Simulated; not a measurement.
# YRh2PdB, r2SCAN: a self-consistent calculation at fixed positions

Program: an electronic-structure code (development build), plane waves with its own PAW datasets. The cell is a crystal's, with a point defect. It was generated, and needn't be a real material.

## Input

Lengths are in Å, energies in eV and positions fractional. Keys for the starting density, mixing and convergence are left out.

```yaml
crystal:
  lattice:
    - [4.133254, -0.098483, 0.066225]
    - [-0.098483, 4.195821, 0.095694]
    - [0.066225, 0.095694, 4.120516]
  atoms:
    - { symbol: "Y", position: [0.038272, 0.007417, 0.971631] }
    - { symbol: Rh, position: [0.001705, 0.494985, 0.503634] }
    - { symbol: Pd, position: [0.482129, 0.985415, 0.475265] }
    - { symbol: Rh, position: [0.538532, 0.518731, 0.97992] }
    - { symbol: B, position: [0.556287, 0.480264, 0.496218] }
kpoints:
  mp_grid: { grid: [4, 4, 5], shift: [0.5, 0.0, 0.5] }
magnetization:
  spin_polarized: false
scf:
  occupations: { method: fermi_dirac }
  lower_state_search: "off"
hamiltonian:
  pseudopotentials: { kind: paw }
  xc: r2scan
basis:
  ecutwfc: 500
```

## Result

- Free energy: -23836.0607 eV per cell, -4767.2121 eV per atom (its zero depends on the PAW datasets)
- Energy extrapolated to zero smearing: -23836.0520 eV per cell
- Valence electrons: 66
- k-points at the start of the run: 40
- Spin: not polarised

Electrons near each atom are the smooth valence density's integral over a sphere (radii in Å: Y 1.40, Rh 1.40, Pd 1.40, B 1.15). The spheres may overlap, only waves up to 11 Å⁻¹ are summed, and the values aren't ionic charges.

| Atom | Electrons |
|---|---|
| Y 1 | 9.02 |
| Rh 2 | 16.72 |
| Pd 3 | 17.67 |
| Rh 4 | 16.63 |
| B 5 | 3.65 |

Long-wave Fourier components of the smooth valence density, as its integral over the cell times exp(-iG·r), in electrons:

| h k l | d, Å | Re | Im |
|---|---|---|---|
| 0 1 0 | 4.189 | -7.14 | 1.87 |
| 1 0 0 | 4.128 | -8.60 | 0.45 |
| 0 0 1 | 4.115 | -9.03 | 1.01 |
| 1 -1 0 | 3.014 | -5.45 | -2.84 |
| 0 1 1 | 3.007 | -4.82 | -1.96 |
| 1 0 1 | 2.965 | -3.68 | 3.84 |
| 1 1 0 | 2.872 | -5.74 | -7.90 |
| 0 1 -1 | 2.869 | -4.90 | 2.83 |
| 1 0 -1 | 2.867 | -3.07 | 0.58 |
| 1 -1 -1 | 2.442 | 29.6 | -4.59 |
| 1 -1 1 | 2.421 | 29.7 | 1.52 |
| 1 1 1 | 2.419 | 28.9 | 1.16 |
| 1 1 -1 | 2.296 | 26.6 | -4.35 |
| 0 2 0 | 2.094 | 25.4 | 0.11 |

This state isn't known to be the ground state.
